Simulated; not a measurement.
# Sr2PdCl4, r2SCAN: a self-consistent calculation at fixed positions

Program: an electronic-structure code (development build), plane waves with its own PAW datasets. The cell is a known structure type with other elements put in, then strained and with its atoms displaced. It was generated, and needn't be a real material.

## Input

Lengths are in Å, energies in eV and positions fractional. Keys for the starting density, mixing and convergence are left out.

```yaml
crystal:
  lattice:
    - [7.148075, 0.01167, 0.149764]
    - [0.01167, 7.338734, -0.092872]
    - [0.094498, -0.0586, 4.50091]
  atoms:
    - { symbol: Sr, position: [0.033166, 0.501697, 0.499125] }
    - { symbol: Sr, position: [0.494502, 0.994317, 0.499017] }
    - { symbol: Pd, position: [0.003474, 0.015718, 0.008196] }
    - { symbol: Cl, position: [0.199122, 0.21249, 0.982755] }
    - { symbol: Cl, position: [0.760522, 0.212715, 0.979259] }
    - { symbol: Cl, position: [0.751787, 0.772421, 0.040618] }
    - { symbol: Cl, position: [0.199023, 0.785341, 0.039544] }
kpoints:
  mp_grid: { grid: [3, 3, 4], shift: [0.5, 0.5, 0.5] }
magnetization:
  spin_polarized: false
scf:
  occupations: { method: fermi_dirac, width: 0.0985 }
  lower_state_search: "off"
hamiltonian:
  pseudopotentials: { kind: paw }
  xc: r2scan
basis:
  ecutwfc: 500
```

## Result

- Free energy: -18439.7541 eV per cell, -2634.2506 eV per atom (its zero depends on the PAW datasets)
- Energy extrapolated to zero smearing: -18439.7067 eV per cell
- Valence electrons: 66
- k-points at the start of the run: 18
- Spin: not polarised

Electrons near each atom are the smooth valence density's integral over a sphere (radii in Å: Sr 1.40, Pd 1.40, Cl 1.28). The spheres may overlap, only waves up to 11 Å⁻¹ are summed, and the values aren't ionic charges.

| Atom | Electrons |
|---|---|
| Sr 1 | 7.85 |
| Sr 2 | 7.85 |
| Pd 3 | 17.96 |
| Cl 4 | 6.58 |
| Cl 5 | 6.31 |
| Cl 6 | 6.23 |
| Cl 7 | 6.36 |

Long-wave Fourier components of the smooth valence density, as its integral over the cell times exp(-iG·r), in electrons:

| h k l | d, Å | Re | Im |
|---|---|---|---|
| 0 1 0 | 7.337 | 21.7 | -1.14 |
| 1 0 0 | 7.143 | 20.7 | -1.68 |
| 1 1 0 | 5.128 | 2.34 | -1.36 |
| 1 -1 0 | 5.108 | 2.60 | 2.58 |
| 0 0 1 | 4.497 | 22.4 | -2.22 |
| 1 0 1 | 3.880 | 16.9 | 0.69 |
| 0 1 -1 | 3.879 | 13.9 | -0.89 |
| 0 1 1 | 3.791 | 20.4 | -2.58 |
| 1 0 -1 | 3.736 | 16.6 | 2.36 |
| 0 2 0 | 3.668 | 7.95 | -3.24 |
| 2 0 0 | 3.572 | 7.93 | -7.05 |
| 1 -1 1 | 3.458 | 23.5 | -0.86 |
| 1 1 1 | 3.402 | 23.8 | -3.17 |
| 1 1 -1 | 3.361 | 23.0 | -2.32 |

This state isn't known to be the ground state.
